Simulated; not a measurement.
# Si2O6Na4, a composed functional: a self-consistent calculation at fixed positions

Program: an electronic-structure code (development build), plane waves with its own PAW datasets. The cell is a slab in vacuum. It was generated, and needn't be a real material.

## Input

Lengths are in Å, energies in eV and positions fractional. Keys for the starting density, mixing and convergence are left out.

```yaml
crystal:
  lattice:
    - [5.924347, 0.0, 0.0]
    - [-2.956679, -5.176428, 0.0]
    - [0.0, 0.0, 16.397983]
  atoms:
    - { symbol: Si, position: [0.988515, 0.149929, 0.046314] }
    - { symbol: Si, position: [0.969031, 0.826545, 0.193237] }
    - { symbol: O, position: [0.242928, 0.419559, 0.067338] }
    - { symbol: O, position: [0.740361, 0.581787, 0.202916] }
    - { symbol: O, position: [0.737311, 0.155839, 0.063302] }
    - { symbol: O, position: [0.279842, 0.85979, 0.21335] }
    - { symbol: Na, position: [0.334142, 0.521901, 0.205365] }
    - { symbol: Na, position: [0.659757, 0.496462, 0.068822] }
    - { symbol: Na, position: [0.686304, 0.178717, 0.211831] }
    - { symbol: Na, position: [0.325701, 0.806361, 0.070362] }
    - { symbol: O, position: [0.999369, 0.076302, 0.244814] }
    - { symbol: O, position: [0.988186, 0.907056, 0.098592] }
kpoints:
  mp_grid: { grid: [4, 4, 1], shift: [0.5, 0.5, 0.0] }
magnetization:
  spin_polarized: false
scf:
  occupations: { method: fermi_dirac }
  lower_state_search: "off"
hamiltonian:
  pseudopotentials: { kind: paw }
  xc: { exchange: pbe, correlation: none }
basis:
  ecutwfc: 420
```

## Result

- Free energy: -10511.2693 eV per cell, -875.9391 eV per atom (its zero depends on the PAW datasets)
- Energy extrapolated to zero smearing: -10511.1792 eV per cell
- Valence electrons: 80
- k-points at the start of the run: 8
- Spin: not polarised

Electrons near each atom are the smooth valence density's integral over a sphere (radii in Å: Si 1.40, O 0.95, Na 1.40). The spheres may overlap, only waves up to 11 Å⁻¹ are summed, and the values aren't ionic charges.

| Atom | Electrons |
|---|---|
| Si 1 | 6.41 |
| Si 2 | 7.87 |
| O 3 | 5.79 |
| O 4 | 5.99 |
| O 5 | 5.83 |
| O 6 | 5.66 |
| Na 7 | 8.45 |
| Na 8 | 8.48 |
| Na 9 | 8.45 |
| Na 10 | 8.51 |
| O 11 | 5.69 |
| O 12 | 5.97 |

Long-wave Fourier components of the smooth valence density, as its integral over the cell times exp(-iG·r), in electrons:

| h k l | d, Å | Re | Im |
|---|---|---|---|
| 0 0 1 | 16.398 | 44.5 | -55.1 |
| 0 0 2 | 8.199 | -9.87 | -45.6 |
| 0 0 3 | 5.466 | -14.1 | -7.20 |
| 0 1 0 | 5.176 | -0.45 | 1.50 |
| 1 0 0 | 5.144 | -0.62 | 1.17 |
| 1 -1 0 | 5.140 | -0.32 | 2.30 |
| 0 1 1 | 4.936 | -0.92 | 0.60 |
| 0 1 -1 | 4.936 | -4.41 | 2.17 |
| 1 0 1 | 4.908 | -1.03 | 0.54 |
| 1 0 -1 | 4.908 | -2.68 | 0.67 |
| 1 -1 1 | 4.904 | -0.39 | 0.79 |
| 1 -1 -1 | 4.904 | -1.93 | 1.47 |
| 0 1 2 | 4.377 | 0.75 | 2.49 |
| 0 1 -2 | 4.377 | -6.94 | -3.56 |

This state isn't known to be the ground state.
